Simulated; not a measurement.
# B4W4Co4, PBE: a self-consistent calculation at fixed positions

Program: an electronic-structure code (development build), plane waves with its own PAW datasets. The cell is strained, with displaced atoms. It was generated, and needn't be a real material.

## Input

Lengths are in Å, energies in eV and positions fractional. Keys for the starting density, mixing and convergence are left out.

```yaml
crystal:
  lattice:
    - [5.73465, -0.015374, 0.021805]
    - [-0.008571, 3.16258, 0.051761]
    - [0.025247, 0.107498, 6.522423]
  atoms:
    - { symbol: B, position: [0.763305, 0.288695, 0.618606] }
    - { symbol: B, position: [0.712585, 0.791321, 0.120349] }
    - { symbol: B, position: [0.284245, 0.275533, 0.884842] }
    - { symbol: B, position: [0.203014, 0.783786, 0.359542] }
    - { symbol: W, position: [0.993457, 0.327082, 0.181845] }
    - { symbol: W, position: [0.453103, 0.787319, 0.702516] }
    - { symbol: W, position: [0.546173, 0.319849, 0.302236] }
    - { symbol: W, position: [0.95105, 0.762457, 0.859103] }
    - { symbol: Co, position: [0.141535, 0.273462, 0.565348] }
    - { symbol: Co, position: [0.348095, 0.766826, 0.064053] }
    - { symbol: Co, position: [0.646956, 0.268523, 0.924885] }
    - { symbol: Co, position: [0.879679, 0.790813, 0.436587] }
kpoints:
  mp_grid: { grid: [3, 6, 3], shift: [0.5, 0.5, 0.5] }
magnetization:
  spin_polarized: false
scf:
  occupations: { method: fermi_dirac }
  lower_state_search: "off"
hamiltonian:
  pseudopotentials: { kind: paw }
  xc: pbe
basis:
  ecutwfc: 420
```

## Result

- Free energy: -62668.9958 eV per cell, -5222.4163 eV per atom (its zero depends on the PAW datasets)
- Energy extrapolated to zero smearing: -62668.8985 eV per cell
- Valence electrons: 136
- k-points at the start of the run: 27
- Spin: not polarised

Electrons near each atom are the smooth valence density's integral over a sphere (radii in Å: B 1.15, W 1.40, Co 1.39). The spheres may overlap, only waves up to 11 Å⁻¹ are summed, and the values aren't ionic charges.

| Atom | Electrons |
|---|---|
| B 1 | 3.12 |
| B 2 | 3.66 |
| B 3 | 3.40 |
| B 4 | 3.30 |
| W 5 | 13.16 |
| W 6 | 12.88 |
| W 7 | 12.89 |
| W 8 | 12.97 |
| Co 9 | 17.63 |
| Co 10 | 18.07 |
| Co 11 | 18.32 |
| Co 12 | 18.02 |

Long-wave Fourier components of the smooth valence density, as the integral over the cell of the density times exp(-iG·r), in electrons:

| h k l | d, Å | Re | Im |
|---|---|---|---|
| 0 0 1 | 6.520 | 5.04 | -0.67 |
| 1 0 0 | 5.734 | 3.02 | 2.32 |
| 1 0 1 | 4.323 | -17.0 | -0.95 |
| 1 0 -1 | 4.289 | -20.6 | 5.57 |
| 0 0 2 | 3.260 | 15.3 | 3.13 |
| 0 1 0 | 3.161 | -3.24 | 1.13 |
| 0 1 1 | 2.882 | -1.67 | 6.47 |
| 2 0 0 | 2.867 | 10.2 | 4.13 |
| 1 0 2 | 2.844 | -20.2 | -1.04 |
| 1 0 -2 | 2.825 | 34.3 | -3.11 |
| 0 1 -1 | 2.808 | -2.06 | -1.27 |
| 1 -1 0 | 2.775 | -4.09 | -1.52 |
| 1 1 0 | 2.762 | 3.74 | 1.59 |
| 2 0 1 | 2.632 | 6.07 | -0.12 |

This state isn't known to be the ground state. Spin polarisation was switched off, and a magnetic state may lie much lower.
